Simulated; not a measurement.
# Zn2Br4, r2SCAN: a self-consistent calculation at fixed positions

Program: an electronic-structure code (development build), plane waves with its own PAW datasets. The cell is strained, with displaced atoms. It was generated, and needn't be a real material.

## Input

Lengths are in Å, energies in eV and positions fractional. Keys for the starting density, mixing and convergence are left out.

```yaml
crystal:
  lattice:
    - [5.671178, 3.362992, 0.251861]
    - [-1.886622, 3.35646, 0.088747]
    - [2.020287, 1.359207, 6.166282]
  atoms:
    - { symbol: Zn, position: [0.994728, 0.008452, 0.001951] }
    - { symbol: Zn, position: [0.428307, 0.51118, 0.058543] }
    - { symbol: Br, position: [0.202336, 0.585254, 0.746477] }
    - { symbol: Br, position: [0.752616, 0.992681, 0.791003] }
    - { symbol: Br, position: [0.243599, 0.0382, 0.207798] }
    - { symbol: Br, position: [0.70861, 0.424591, 0.282977] }
kpoints:
  mp_grid: { grid: [3, 5, 3], shift: [0.5, 0.0, 0.5] }
magnetization:
  spin_polarized: false
scf:
  occupations: { method: fermi_dirac, width: 0.0474 }
  lower_state_search: "off"
hamiltonian:
  pseudopotentials: { kind: paw }
  xc: r2scan
basis:
  ecutwfc: 500
```

## Result

- Free energy: -17827.2825 eV per cell, -2971.2137 eV per atom (its zero depends on the PAW datasets)
- Energy extrapolated to zero smearing: -17827.2825 eV per cell
- Valence electrons: 52
- k-points at the start of the run: 23
- Spin: not polarised

Electrons near each atom are the smooth valence density's integral over a sphere (radii in Å: Zn 1.40, Br 1.40). The spheres may overlap, only waves up to 11 Å⁻¹ are summed, and the values aren't ionic charges.

| Atom | Electrons |
|---|---|
| Zn 1 | 11.13 |
| Zn 2 | 11.23 |
| Br 3 | 6.14 |
| Br 4 | 6.13 |
| Br 5 | 6.33 |
| Br 6 | 6.08 |

Long-wave Fourier components of the smooth valence density, as its integral over the cell times exp(-iG·r), in electrons:

| h k l | d, Å | Re | Im |
|---|---|---|---|
| 0 0 1 | 6.064 | 22.2 | -3.68 |
| 1 0 0 | 6.042 | 1.58 | -3.98 |
| 1 0 1 | 5.532 | 0.34 | 1.22 |
| 0 1 0 | 3.846 | 0.93 | -0.42 |
| 1 0 -1 | 3.616 | 3.16 | -9.00 |
| 0 1 1 | 3.316 | -0.99 | 3.41 |
| 1 0 2 | 3.291 | -4.72 | 2.32 |
| 2 0 1 | 3.280 | 15.0 | 5.29 |
| 1 1 0 | 3.250 | 19.0 | 3.90 |
| 1 -1 0 | 3.239 | 14.1 | 4.17 |
| 1 1 1 | 3.226 | 4.91 | -0.56 |
| 0 1 -1 | 3.184 | 6.60 | -2.94 |
| 1 -1 1 | 3.094 | 6.63 | 0.23 |
| 0 0 2 | 3.032 | 4.10 | -4.85 |

This state isn't known to be the ground state.
